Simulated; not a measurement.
# Te6Ni3, a composed functional +U: a self-consistent calculation at fixed positions

Program: an electronic-structure code (development build), plane waves with its own PAW datasets. The cell is a known structure type with other elements put in, at an estimated volume. It was generated, and needn't be a real material.

## Input

Lengths are in Å, energies in eV and positions fractional. Keys for the starting density, mixing and convergence are left out.

```yaml
crystal:
  lattice:
    - [0.0, 3.959058, 0.0]
    - [9.820483, -1.979529, 0.0]
    - [0.040424, 0.0, -5.263516]
  atoms:
    - { symbol: Te, position: [0.4557, 0.9114, 0.2225] }
    - { symbol: Te, position: [0.5443, 0.0886, 0.7775] }
    - { symbol: Te, position: [0.8788, 0.7576, 0.7139] }
    - { symbol: Te, position: [0.1212, 0.2424, 0.2861] }
    - { symbol: Te, position: [0.7806, 0.5612, 0.2402] }
    - { symbol: Te, position: [0.2194, 0.4388, 0.7598] }
    - { symbol: Ni, position: [0.3405, 0.681, 0.9979] }
    - { symbol: Ni, position: [0.6595, 0.319, 0.0021] }
    - { symbol: Ni, position: [0.0, 0.0, 0.5] }
kpoints:
  mp_grid: { grid: [5, 2, 4], shift: [0.0, 0.5, 0.0] }
magnetization:
  spin_polarized: false
scf:
  occupations: { method: fermi_dirac }
  lower_state_search: "off"
hamiltonian:
  pseudopotentials: { kind: paw }
  xc: { exchange: b88, correlation: lyp }
  hubbard:
    projectors: all-electron-ortho-atomic
    sites: [{ species: Ni, l: d, u_eff: 4.27 }]
basis:
  ecutwfc: 420
```

## Result

- Free energy: -59523.0292 eV per cell, -6613.6699 eV per atom (its zero depends on the PAW datasets)
- Energy extrapolated to zero smearing: -59522.9429 eV per cell
- Valence electrons: 150
- k-points at the start of the run: 20
- Spin: not polarised

Electrons near each atom are the smooth valence density's integral over a sphere (radii in Å: Te 1.40, Ni 1.38). The spheres may overlap, only waves up to 11 Å⁻¹ are summed, and the values aren't ionic charges.

| Atom | Electrons |
|---|---|
| Te 1 | 14.14 |
| Te 2 | 14.14 |
| Te 3 | 14.15 |
| Te 4 | 14.15 |
| Te 5 | 14.09 |
| Te 6 | 14.09 |
| Ni 7 | 17.82 |
| Ni 8 | 17.82 |
| Ni 9 | 17.81 |

Eigenvalues of the Hubbard occupation matrices (for one spin):

- Ni 7 3d: 0.79 0.82 0.96 0.96 0.97
- Ni 8 3d: 0.79 0.82 0.96 0.96 0.97
- Ni 9 3d: 0.81 0.81 0.96 0.96 0.97

Long-wave Fourier components of the smooth valence density, as the integral over the cell of the density times exp(-iG·r), in electrons:

| h k l | d, Å | Re | Im |
|---|---|---|---|
| 0 1 0 | 9.820 | 1.87 | 0.00 |
| 0 0 1 | 5.263 | 16.5 | 0.00 |
| 0 2 0 | 4.910 | -0.59 | 0.00 |
| 0 1 1 | 4.654 | -29.7 | 0.00 |
| 0 1 -1 | 4.624 | -24.9 | 0.00 |
| 1 0 0 | 3.881 | -2.17 | 0.00 |
| 1 -1 0 | 3.881 | -2.17 | 0.00 |
| 0 2 1 | 3.604 | -24.2 | 0.00 |
| 0 2 -1 | 3.577 | -28.8 | 0.00 |
| 1 1 0 | 3.388 | 4.51 | 0.00 |
| 1 -2 0 | 3.388 | 4.50 | 0.00 |
| 0 3 0 | 3.273 | 28.8 | 0.00 |
| 1 0 1 | 3.126 | -34.2 | 0.00 |
| 1 -1 -1 | 3.126 | -34.2 | 0.00 |

This state isn't known to be the ground state. Spin polarisation was switched off, and a magnetic state may lie much lower.
